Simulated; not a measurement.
# La2Ni2F6, r2SCAN: a self-consistent calculation at fixed positions

Program: an electronic-structure code (development build), plane waves with its own PAW datasets. The cell is a known structure type with other elements put in, at an estimated volume. It was generated, and needn't be a real material.

## Input

Lengths are in Å, energies in eV and positions fractional. Keys for the starting density, mixing and convergence are left out.

```yaml
crystal:
  lattice:
    - [2.90981, 1.679979, 4.664412]
    - [-2.90981, 1.679979, 4.664412]
    - [0.0, -3.359958, 4.664412]
  atoms:
    - { symbol: La, position: [0.25, 0.25, 0.25] }
    - { symbol: La, position: [0.75, 0.75, 0.75] }
    - { symbol: Ni, position: [0.0, 0.0, 0.0] }
    - { symbol: Ni, position: [0.5, 0.5, 0.5] }
    - { symbol: F, position: [0.6942, 0.8058, 0.25] }
    - { symbol: F, position: [0.25, 0.6942, 0.8058] }
    - { symbol: F, position: [0.8058, 0.25, 0.6942] }
    - { symbol: F, position: [0.3058, 0.1942, 0.75] }
    - { symbol: F, position: [0.75, 0.3058, 0.1942] }
    - { symbol: F, position: [0.1942, 0.75, 0.3058] }
kpoints:
  mp_grid: { grid: [4, 4, 4], shift: [0.0, 0.0, 0.0] }
magnetization:
  spin_polarized: false
scf:
  occupations: { method: fermi_dirac }
  lower_state_search: "off"
hamiltonian:
  pseudopotentials: { kind: paw }
  xc: r2scan
basis:
  ecutwfc: 500
```

## Result

- Free energy: -29083.6660 eV per cell, -2908.3666 eV per atom (its zero depends on the PAW datasets)
- Energy extrapolated to zero smearing: -29083.4912 eV per cell
- Valence electrons: 100
- k-points at the start of the run: 13
- Spin: not polarised

Electrons near each atom are the smooth valence density's integral over a sphere (radii in Å: La 1.40, Ni 1.38, F 0.96). The spheres may overlap, only waves up to 11 Å⁻¹ are summed, and the values aren't ionic charges.

| Atom | Electrons |
|---|---|
| La 1 | 8.13 |
| La 2 | 8.13 |
| Ni 3 | 17.79 |
| Ni 4 | 17.79 |
| F 5 | 6.75 |
| F 6 | 6.75 |
| F 7 | 6.75 |
| F 8 | 6.75 |
| F 9 | 6.75 |
| F 10 | 6.75 |

Long-wave Fourier components of the smooth valence density, as its integral over the cell times exp(-iG·r), in electrons:

| h k l | d, Å | Re | Im |
|---|---|---|---|
| 1 0 1 | 4.089 | 29.5 | 0.00 |
| 0 1 1 | 4.089 | 29.5 | 0.00 |
| 1 1 0 | 4.089 | 29.5 | 0.00 |
| 1 0 -1 | 2.910 | 22.7 | 0.00 |
| 1 -1 0 | 2.910 | 22.7 | 0.00 |
| 0 1 -1 | 2.910 | 22.7 | 0.00 |
| 1 1 2 | 2.874 | 24.9 | 0.00 |
| 2 1 1 | 2.874 | 24.9 | 0.00 |
| 1 2 1 | 2.874 | 24.9 | 0.00 |
| 1 0 2 | 2.469 | 13.0 | 0.00 |
| 2 0 1 | 2.469 | -13.0 | 0.00 |
| 0 1 2 | 2.469 | -13.0 | 0.00 |
| 2 1 0 | 2.469 | 13.0 | 0.00 |
| 0 2 1 | 2.469 | 13.0 | 0.00 |

This state isn't known to be the ground state.
